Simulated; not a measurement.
# O6K4C2, a composed functional: a self-consistent calculation at fixed positions

Program: an electronic-structure code (development build), plane waves with its own PAW datasets. The cell is a slab in vacuum. It was generated, and needn't be a real material.

## Input

Lengths are in Å, energies in eV and positions fractional. Keys for the starting density, mixing and convergence are left out.

```yaml
crystal:
  lattice:
    - [7.178189, 0.0, 0.0]
    - [0.162922, -5.824421, 0.0]
    - [0.0, 0.0, 15.233216]
  atoms:
    - { symbol: O, position: [0.249437, 0.751967, 0.106021] }
    - { symbol: O, position: [0.793436, 0.888048, 0.294596] }
    - { symbol: K, position: [0.767257, 0.56778, 0.14516] }
    - { symbol: K, position: [0.287261, 0.064841, 0.25449] }
    - { symbol: O, position: [0.324707, 0.56307, 0.215658] }
    - { symbol: O, position: [0.237956, 0.363576, 0.087088] }
    - { symbol: O, position: [0.757725, 0.086402, 0.175777] }
    - { symbol: O, position: [0.828837, 0.251339, 0.283383] }
    - { symbol: K, position: [0.512769, 0.063442, 0.031719] }
    - { symbol: K, position: [0.026707, 0.0597, 0.040773] }
    - { symbol: C, position: [0.278736, 0.56137, 0.143374] }
    - { symbol: C, position: [0.790716, 0.051316, 0.258024] }
kpoints:
  mp_grid: { grid: [3, 3, 1], shift: [0.5, 0.0, 0.0] }
magnetization:
  spin_polarized: false
scf:
  occupations: { method: fermi_dirac }
  lower_state_search: "off"
hamiltonian:
  pseudopotentials: { kind: paw }
  xc: { exchange: r2scan, correlation: pbesol }
basis:
  ecutwfc: 500
```

## Result

- Free energy: -10107.4342 eV per cell, -842.2862 eV per atom (its zero depends on the PAW datasets)
- Energy extrapolated to zero smearing: -10107.3800 eV per cell
- Valence electrons: 80
- k-points at the start of the run: 5
- Spin: not polarised

Electrons near each atom are the smooth valence density's integral over a sphere (radii in Å: O 0.95, K 1.40, C 1.06). The spheres may overlap, only waves up to 11 Å⁻¹ are summed, and the values aren't ionic charges.

| Atom | Electrons |
|---|---|
| O 1 | 6.04 |
| O 2 | 6.28 |
| K 3 | 7.81 |
| K 4 | 7.79 |
| O 5 | 6.19 |
| O 6 | 5.76 |
| O 7 | 5.99 |
| O 8 | 5.98 |
| K 9 | 7.82 |
| K 10 | 7.87 |
| C 11 | 6.16 |
| C 12 | 6.97 |

Long-wave Fourier components of the smooth valence density, as the integral over the cell of the density times exp(-iG·r), in electrons:

| h k l | d, Å | Re | Im |
|---|---|---|---|
| 0 0 1 | 15.233 | 34.8 | -56.2 |
| 0 0 2 | 7.617 | -15.2 | -30.0 |
| 1 0 0 | 7.175 | 1.82 | -0.79 |
| 1 0 1 | 6.491 | 1.97 | -10.9 |
| 1 0 -1 | 6.491 | -4.17 | -7.13 |
| 0 1 0 | 5.824 | 13.7 | -6.65 |
| 0 1 1 | 5.440 | 0.52 | -9.04 |
| 0 1 -1 | 5.440 | 6.72 | 3.99 |
| 1 0 2 | 5.223 | -10.5 | -8.22 |
| 1 0 -2 | 5.223 | 8.64 | -11.2 |
| 0 0 3 | 5.078 | -1.44 | -0.27 |
| 0 1 2 | 4.627 | 3.36 | 6.19 |
| 0 1 -2 | 4.627 | -1.06 | -7.66 |
| 1 1 0 | 4.585 | 6.25 | 6.97 |

This state isn't known to be the ground state.
